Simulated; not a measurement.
# NaFeZr2F11, PBE: a self-consistent calculation at fixed positions

Program: an electronic-structure code (development build), plane waves with its own PAW datasets. The cell is strained, with displaced atoms. It was generated, and needn't be a real material.

## Input

Lengths are in Å, energies in eV and positions fractional. Keys for the starting density, mixing and convergence are left out.

```yaml
crystal:
  lattice:
    - [4.663506, 3.433024, -0.057385]
    - [4.629214, -3.386855, 0.014756]
    - [3.544444, 0.091975, -7.155132]
  atoms:
    - { symbol: Na, position: [0.025305, 0.993022, 0.995607] }
    - { symbol: Fe, position: [0.978444, 0.998242, 0.492622] }
    - { symbol: Zr, position: [0.516123, 0.474058, 0.757296] }
    - { symbol: Zr, position: [0.494042, 0.527478, 0.224337] }
    - { symbol: F, position: [0.482987, 0.508504, 0.511404] }
    - { symbol: F, position: [0.328262, 0.669042, 0.992043] }
    - { symbol: F, position: [0.649237, 0.332773, 0.99498] }
    - { symbol: F, position: [0.226727, 0.2609, 0.345778] }
    - { symbol: F, position: [0.759376, 0.771034, 0.631127] }
    - { symbol: F, position: [0.261369, 0.291735, 0.876622] }
    - { symbol: F, position: [0.730657, 0.715957, 0.136938] }
    - { symbol: F, position: [0.25297, 0.803728, 0.666706] }
    - { symbol: F, position: [0.1974, 0.770743, 0.307832] }
    - { symbol: F, position: [0.781969, 0.215438, 0.291542] }
    - { symbol: F, position: [0.795915, 0.230848, 0.707805] }
kpoints:
  mp_grid: { grid: [4, 4, 3], shift: [0.0, 0.5, 0.5] }
magnetization:
  spin_polarized: false
scf:
  occupations: { method: fermi_dirac }
  lower_state_search: "off"
hamiltonian:
  pseudopotentials: { kind: paw }
  xc: pbe
basis:
  ecutwfc: 420
```

## Result

- Free energy: -23240.8974 eV per cell, -1549.3932 eV per atom (its zero depends on the PAW datasets)
- Energy extrapolated to zero smearing: -23240.8154 eV per cell
- Valence electrons: 126
- k-points at the start of the run: 24
- Spin: not polarised

Electrons near each atom are the smooth valence density's integral over a sphere (radii in Å: Na 1.40, Fe 1.40, Zr 1.40, F 0.96). The spheres may overlap, only waves up to 11 Å⁻¹ are summed, and the values aren't ionic charges.

| Atom | Electrons |
|---|---|
| Na 1 | 8.32 |
| Fe 2 | 15.38 |
| Zr 3 | 10.94 |
| Zr 4 | 10.61 |
| F 5 | 6.78 |
| F 6 | 6.75 |
| F 7 | 6.76 |
| F 8 | 6.68 |
| F 9 | 6.73 |
| F 10 | 6.80 |
| F 11 | 6.82 |
| F 12 | 6.70 |
| F 13 | 6.76 |
| F 14 | 6.70 |
| F 15 | 6.82 |

Long-wave Fourier components of the smooth valence density, as its integral over the cell times exp(-iG·r), in electrons:

| h k l | d, Å | Re | Im |
|---|---|---|---|
| 0 0 1 | 7.138 | -6.19 | -0.76 |
| 0 1 0 | 5.272 | -6.16 | 0.74 |
| 1 0 0 | 5.270 | -4.35 | -0.16 |
| 1 0 1 | 5.021 | -12.7 | -4.94 |
| 0 1 1 | 4.917 | -9.56 | -2.99 |
| 1 1 1 | 4.595 | -8.07 | -0.94 |
| 1 1 0 | 4.154 | 54.2 | 0.45 |
| 0 1 -1 | 3.784 | -12.9 | -2.96 |
| 1 0 -1 | 3.737 | -8.85 | 1.04 |
| 1 1 2 | 3.627 | 3.58 | 3.20 |
| 0 0 2 | 3.569 | 2.67 | -1.45 |
| 1 0 2 | 3.480 | 37.1 | 2.14 |
| 0 1 2 | 3.410 | 40.7 | 5.27 |
| 1 -1 0 | 3.409 | 33.2 | 2.73 |

This state isn't known to be the ground state.
